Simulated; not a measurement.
# Ge2Lu2Pd2, PBE: a self-consistent calculation at fixed positions

Program: an electronic-structure code (development build), plane waves with its own PAW datasets. The cell is a known structure type with other elements put in, then strained and with its atoms displaced. It was generated, and needn't be a real material.

## Input

Lengths are in Å, energies in eV and positions fractional. Keys for the starting density, mixing and convergence are left out.

```yaml
crystal:
  lattice:
    - [4.358092, 4.8e-05, -0.000273]
    - [-2.179004, 3.773919, 0.000186]
    - [-0.000444, 9.2e-05, 7.081702]
  atoms:
    - { symbol: Ge, position: [0.366624, 0.678867, 0.297668] }
    - { symbol: Ge, position: [0.612725, 0.303267, 0.774708] }
    - { symbol: Lu, position: [0.045699, 0.034274, 0.976469] }
    - { symbol: Lu, position: [0.007452, 0.014756, 0.495224] }
    - { symbol: Pd, position: [0.337161, 0.656203, 0.70241] }
    - { symbol: Pd, position: [0.621837, 0.342358, 0.195413] }
kpoints:
  mp_grid: { grid: [5, 5, 3], shift: [0.0, 0.0, 0.5] }
magnetization:
  spin_polarized: false
scf:
  occupations: { method: gaussian, width: 0.0164 }
  lower_state_search: "off"
hamiltonian:
  pseudopotentials: { kind: paw }
  xc: pbe
basis:
  ecutwfc: 420
```

## Result

- Free energy: -52004.7826 eV per cell, -8667.4638 eV per atom (its zero depends on the PAW datasets)
- Energy extrapolated to zero smearing: -52004.7824 eV per cell
- Valence electrons: 114
- k-points at the start of the run: 38
- Spin: not polarised

Electrons near each atom are the smooth valence density's integral over a sphere (radii in Å: Ge 1.40, Lu 1.40, Pd 1.40). The spheres may overlap, only waves up to 11 Å⁻¹ are summed, and the values aren't ionic charges.

| Atom | Electrons |
|---|---|
| Ge 1 | 13.14 |
| Ge 2 | 13.23 |
| Lu 3 | 22.93 |
| Lu 4 | 22.91 |
| Pd 5 | 17.47 |
| Pd 6 | 17.43 |

Long-wave Fourier components of the smooth valence density, as its integral over the cell times exp(-iG·r), in electrons:

| h k l | d, Å | Re | Im |
|---|---|---|---|
| 0 0 1 | 7.082 | -1.36 | 3.34 |
| 1 0 0 | 3.774 | 5.27 | -9.61 |
| 1 -1 0 | 3.774 | 22.2 | -1.62 |
| 0 1 0 | 3.774 | 14.7 | -6.48 |
| 0 0 2 | 3.541 | -3.11 | 0.15 |
| 1 0 -1 | 3.331 | -6.60 | 1.97 |
| 1 -1 -1 | 3.331 | 5.02 | -13.2 |
| 0 1 1 | 3.331 | -0.95 | -10.3 |
| 1 0 1 | 3.331 | 4.09 | 8.31 |
| 0 1 -1 | 3.330 | 0.97 | -15.8 |
| 1 -1 1 | 3.330 | -2.72 | -14.7 |
| 1 -1 -2 | 2.582 | 44.1 | -5.28 |
| 1 0 -2 | 2.582 | 48.2 | -10.8 |
| 0 1 2 | 2.582 | 43.4 | 5.40 |

This state isn't known to be the ground state.
